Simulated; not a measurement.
# Rb2KF6Cu, r2SCAN +U: a self-consistent calculation at fixed positions

Program: an electronic-structure code (development build), plane waves with its own PAW datasets. The cell is a known structure type with other elements put in, at an estimated volume. It was generated, and needn't be a real material.

## Input

Lengths are in Å, energies in eV and positions fractional. Keys for the starting density, mixing and convergence are left out.

```yaml
crystal:
  lattice:
    - [0.0, 4.490173, 4.490173]
    - [4.490173, 0.0, 4.490173]
    - [4.490173, 4.490173, 0.0]
  atoms:
    - { symbol: Rb, position: [0.25, 0.25, 0.25] }
    - { symbol: Rb, position: [0.75, 0.75, 0.75] }
    - { symbol: K, position: [0.5, 0.5, 0.5] }
    - { symbol: F, position: [0.78, 0.22, 0.22] }
    - { symbol: F, position: [0.22, 0.78, 0.22] }
    - { symbol: F, position: [0.22, 0.78, 0.78] }
    - { symbol: F, position: [0.78, 0.22, 0.78] }
    - { symbol: F, position: [0.22, 0.22, 0.78] }
    - { symbol: F, position: [0.78, 0.78, 0.22] }
    - { symbol: Cu, position: [0.0, 0.0, 0.0], spin: 1.0 }
kpoints:
  mp_grid: { grid: [4, 4, 4], shift: [0.0, 0.0, 0.0] }
magnetization:
  spin_polarized: true
scf:
  occupations: { method: cold, width: 0.0112 }
  lower_state_search: "off"
hamiltonian:
  pseudopotentials: { kind: paw }
  xc: r2scan
  hubbard:
    projectors: all-electron-ortho-atomic
    sites: [{ l: d, u: 6.13, j: 0.5, site: 9 }]
    double_counting: amf
basis:
  ecutwfc: 500
```

## Result

- Free energy: -19597.6300 eV per cell, -1959.7630 eV per atom (its zero depends on the PAW datasets)
- Energy extrapolated to zero smearing: -19597.6300 eV per cell
- Valence electrons: 88
- k-points at the start of the run: 36 (the crystal's symmetry wasn't imposed)
- Spin: collinear
- Total spin moment of the cell: about -2.0 μB

Electrons near each atom are the smooth valence density's integral over a sphere (radii in Å: Rb 1.40, K 1.40, F 0.96, Cu 1.40). The spheres may overlap, only waves up to 11 Å⁻¹ are summed, and the values aren't ionic charges. The spin moments are the program's own, from other spheres that don't overlap.

| Atom | Electrons | Spin moment, μB |
|---|---|---|
| Rb 1 | 7.40 | 0.00 |
| Rb 2 | 7.40 | 0.00 |
| K 3 | 7.92 | -0.01 |
| F 4 | 6.70 | -0.10 |
| F 5 | 6.70 | -0.10 |
| F 6 | 6.70 | -0.10 |
| F 7 | 6.70 | -0.10 |
| F 8 | 6.70 | -0.10 |
| F 9 | 6.70 | -0.10 |
| Cu 10 | 18.67 | -1.40 |

Eigenvalues of the Hubbard occupation matrices (spin up; spin down):

- Cu 10 3d: 0.33 0.33 0.99 0.99 0.99; 0.99 0.99 0.99 0.99 0.99

Long-wave Fourier components of the smooth valence density, as its integral over the cell times exp(-iG·r), in electrons:

| h k l | d, Å | Re | Im |
|---|---|---|---|
| 0 0 1 | 5.185 | 17.0 | 0.00 |
| 0 1 0 | 5.185 | 17.0 | 0.00 |
| 1 0 0 | 5.185 | 17.0 | 0.00 |
| 1 1 1 | 5.185 | 17.0 | 0.00 |
| 0 1 1 | 4.490 | 24.4 | 0.00 |
| 1 0 1 | 4.490 | 24.4 | 0.00 |
| 1 1 0 | 4.490 | 24.4 | 0.00 |
| 0 1 -1 | 3.175 | 18.9 | 0.00 |
| 1 0 -1 | 3.175 | 18.9 | 0.00 |
| 1 1 2 | 3.175 | 18.9 | 0.00 |
| 1 -1 0 | 3.175 | 18.9 | 0.00 |
| 1 2 1 | 3.175 | 18.9 | 0.00 |
| 2 1 1 | 3.175 | 18.9 | 0.00 |
| 0 1 2 | 2.708 | 7.16 | 0.00 |

This state isn't known to be the ground state.
